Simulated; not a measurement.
# Na10Pt20, a composed functional: a self-consistent calculation at fixed positions

Program: an electronic-structure code (development build), plane waves with its own PAW datasets. The cell is a slab in vacuum. It was generated, and needn't be a real material.

## Input

Lengths are in Å, energies in eV and positions fractional. Keys for the starting density, mixing and convergence are left out.

```yaml
crystal:
  lattice:
    - [5.459143, 0.0, 0.0]
    - [2.604653, 4.710443, 0.0]
    - [0.0, 0.0, 34.093279]
  atoms:
    - { symbol: Na, position: [0.057433, 0.066405, 0.022224] }
    - { symbol: Na, position: [0.436906, 0.386639, 0.151972] }
    - { symbol: Na, position: [0.76834, 0.775295, 0.291498] }
    - { symbol: Na, position: [0.109173, 0.130692, 0.415203] }
    - { symbol: Na, position: [0.460148, 0.492233, 0.540224] }
    - { symbol: Na, position: [0.38808, 0.463207, 0.059081] }
    - { symbol: Na, position: [0.768695, 0.748907, 0.185913] }
    - { symbol: Na, position: [0.141252, 0.122025, 0.317287] }
    - { symbol: Na, position: [0.456273, 0.460338, 0.445044] }
    - { symbol: Na, position: [0.83421, 0.787917, 0.577997] }
    - { symbol: Pt, position: [0.912459, 0.944634, 0.099148] }
    - { symbol: Pt, position: [0.27214, 0.271958, 0.233182] }
    - { symbol: Pt, position: [0.596144, 0.62926, 0.362731] }
    - { symbol: Pt, position: [0.957699, 0.035818, 0.499235] }
    - { symbol: Pt, position: [0.324193, 0.383553, 0.621652] }
    - { symbol: Pt, position: [0.442252, 0.875502, 0.107628] }
    - { symbol: Pt, position: [0.746378, 0.27198, 0.236937] }
    - { symbol: Pt, position: [0.112066, 0.675041, 0.361364] }
    - { symbol: Pt, position: [0.446322, 0.023053, 0.496697] }
    - { symbol: Pt, position: [0.807529, 0.319038, 0.619324] }
    - { symbol: Pt, position: [0.738931, 0.746101, 0.044017] }
    - { symbol: Pt, position: [0.066027, 0.121586, 0.173983] }
    - { symbol: Pt, position: [0.42442, 0.464076, 0.299874] }
    - { symbol: Pt, position: [0.812474, 0.75737, 0.432759] }
    - { symbol: Pt, position: [0.166053, 0.126989, 0.557496] }
    - { symbol: Pt, position: [0.86872, 0.425118, 0.105767] }
    - { symbol: Pt, position: [0.232743, 0.737157, 0.241412] }
    - { symbol: Pt, position: [0.629173, 0.158521, 0.366834] }
    - { symbol: Pt, position: [0.966997, 0.457288, 0.489818] }
    - { symbol: Pt, position: [0.291717, 0.883042, 0.626613] }
kpoints:
  mp_grid: { grid: [4, 4, 1], shift: [0.5, 0.5, 0.0] }
magnetization:
  spin_polarized: false
scf:
  occupations: { method: fermi_dirac }
  lower_state_search: "off"
hamiltonian:
  pseudopotentials: { kind: paw }
  xc:
    exchange: { pbe: { weight: 1.0, kappa: 0.978, mu: 0.2097 } }
    correlation: pbesol
basis:
  ecutwfc: 420
```

## Result

- Free energy: -265434.0595 eV per cell, -8847.8020 eV per atom (its zero depends on the PAW datasets)
- Energy extrapolated to zero smearing: -265433.7426 eV per cell
- Valence electrons: 450
- k-points at the start of the run: 8
- Spin: not polarised

Electrons near each atom are the smooth valence density's integral over a sphere (radii in Å: Na 1.40, Pt 1.40). The spheres may overlap, only waves up to 11 Å⁻¹ are summed, and the values aren't ionic charges.

| Atom | Electrons |
|---|---|
| Na 1 | 8.24 |
| Na 2 | 8.35 |
| Na 3 | 8.38 |
| Na 4 | 8.34 |
| Na 5 | 8.36 |
| Na 6 | 8.34 |
| Na 7 | 8.32 |
| Na 8 | 8.36 |
| Na 9 | 8.35 |
| Na 10 | 8.32 |
| Pt 11 | 17.02 |
| Pt 12 | 17.06 |
| Pt 13 | 17.06 |
| Pt 14 | 17.20 |
| Pt 15 | 16.89 |
| Pt 16 | 17.05 |
| Pt 17 | 16.99 |
| Pt 18 | 17.02 |
| Pt 19 | 17.07 |
| Pt 20 | 16.91 |
| Pt 21 | 17.00 |
| Pt 22 | 16.90 |
| Pt 23 | 17.19 |
| Pt 24 | 16.96 |
| Pt 25 | 17.11 |
| Pt 26 | 17.13 |
| Pt 27 | 17.13 |
| Pt 28 | 17.01 |
| Pt 29 | 17.28 |
| Pt 30 | 16.87 |

Long-wave Fourier components of the smooth valence density, as its integral over the cell times exp(-iG·r), in electrons:

| h k l | d, Å | Re | Im |
|---|---|---|---|
| 0 0 1 | 34.093 | -107 | -168 |
| 0 0 2 | 17.047 | 40.0 | -79.4 |
| 0 0 3 | 11.364 | -11.7 | 3.14 |
| 0 0 4 | 8.523 | -34.8 | -50.2 |
| 0 0 5 | 6.819 | -0.34 | -33.2 |
| 0 0 6 | 5.682 | -16.0 | 10.2 |
| 0 0 7 | 4.870 | -72.2 | -7.66 |
| 1 0 0 | 4.777 | 14.5 | -3.71 |
| 1 0 1 | 4.731 | 13.2 | 20.7 |
| 1 0 -1 | 4.731 | -9.12 | 18.9 |
| 0 1 0 | 4.710 | 4.59 | -11.6 |
| 1 1 0 | 4.669 | 14.8 | -21.3 |
| 0 1 1 | 4.666 | 12.5 | 28.4 |
| 0 1 -1 | 4.666 | -2.14 | 11.1 |

This state isn't known to be the ground state.
